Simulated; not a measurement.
# K2H8Al2, r2SCAN: a self-consistent calculation at fixed positions

Program: an electronic-structure code (development build), plane waves with its own PAW datasets. The cell is a crystal's, with a point defect. It was generated, and needn't be a real material.

## Input

Lengths are in Å, energies in eV and positions fractional. Keys for the starting density, mixing and convergence are left out.

```yaml
crystal:
  lattice:
    - [-0.115081, 5.237135, 0.245723]
    - [5.152589, -0.115081, 0.087288]
    - [2.417214, 2.275186, -6.150676]
  atoms:
    - { symbol: K, position: [0.358196, 0.109259, 0.749839] }
    - { symbol: K, position: [0.615663, 0.880964, 0.250022] }
    - { symbol: H, position: [0.897139, 0.789126, 0.924608] }
    - { symbol: H, position: [0.299012, 0.198187, 0.419231] }
    - { symbol: H, position: [0.67668, 0.252947, 0.920651] }
    - { symbol: H, position: [0.758965, 0.391837, 0.424737] }
    - { symbol: H, position: [0.118654, 0.218938, 0.083051] }
    - { symbol: H, position: [0.710872, 0.80125, 0.578845] }
    - { symbol: Al, position: [0.304134, 0.724197, 0.079119] }
    - { symbol: H, position: [0.177979, 0.599896, 0.600884] }
    - { symbol: Al, position: [0.877558, 0.616691, 0.770696] }
    - { symbol: H, position: [0.128819, 0.399845, 0.244938] }
kpoints:
  mp_grid: { grid: [4, 4, 3], shift: [0.0, 0.0, 0.0] }
magnetization:
  spin_polarized: false
scf:
  occupations: { method: fermi_dirac }
  lower_state_search: "off"
hamiltonian:
  pseudopotentials: { kind: paw }
  xc: r2scan
basis:
  ecutwfc: 500
```

## Result

- Free energy: -4285.8390 eV per cell, -357.1533 eV per atom (its zero depends on the PAW datasets)
- Energy extrapolated to zero smearing: -4285.8264 eV per cell
- Valence electrons: 32
- k-points at the start of the run: 26
- Spin: not polarised

Electrons near each atom are the smooth valence density's integral over a sphere (radii in Å: K 1.40, H 0.66, Al 1.40). The spheres may overlap, only waves up to 11 Å⁻¹ are summed, and the values aren't ionic charges.

| Atom | Electrons |
|---|---|
| K 1 | 7.98 |
| K 2 | 7.93 |
| H 3 | 0.70 |
| H 4 | 0.55 |
| H 5 | 0.63 |
| H 6 | 0.53 |
| H 7 | 0.55 |
| H 8 | 0.64 |
| Al 9 | 1.87 |
| H 10 | 0.66 |
| Al 11 | 2.10 |
| H 12 | 0.53 |

Long-wave Fourier components of the smooth valence density, as the integral over the cell of the density times exp(-iG·r), in electrons:

| h k l | d, Å | Re | Im |
|---|---|---|---|
| 0 0 1 | 6.294 | 1.13 | 0.63 |
| 1 0 0 | 4.986 | -7.42 | -0.87 |
| 0 1 0 | 4.825 | 7.81 | 1.15 |
| 0 1 1 | 4.705 | 6.96 | 0.48 |
| 1 0 1 | 4.668 | 7.26 | 0.90 |
| 1 -1 0 | 3.752 | -0.80 | -0.52 |
| 1 1 1 | 3.581 | 0.93 | -0.01 |
| 1 0 -1 | 3.429 | -5.33 | -0.95 |
| 0 1 -1 | 3.311 | -4.14 | -0.33 |
| 1 -1 -1 | 3.282 | -12.1 | -0.25 |
| 1 1 0 | 3.239 | -12.4 | -0.64 |
| 0 1 2 | 3.196 | -5.26 | -0.27 |
| 1 -1 1 | 3.167 | 11.4 | 0.33 |
| 0 0 2 | 3.147 | -8.60 | 0.12 |

This state isn't known to be the ground state.
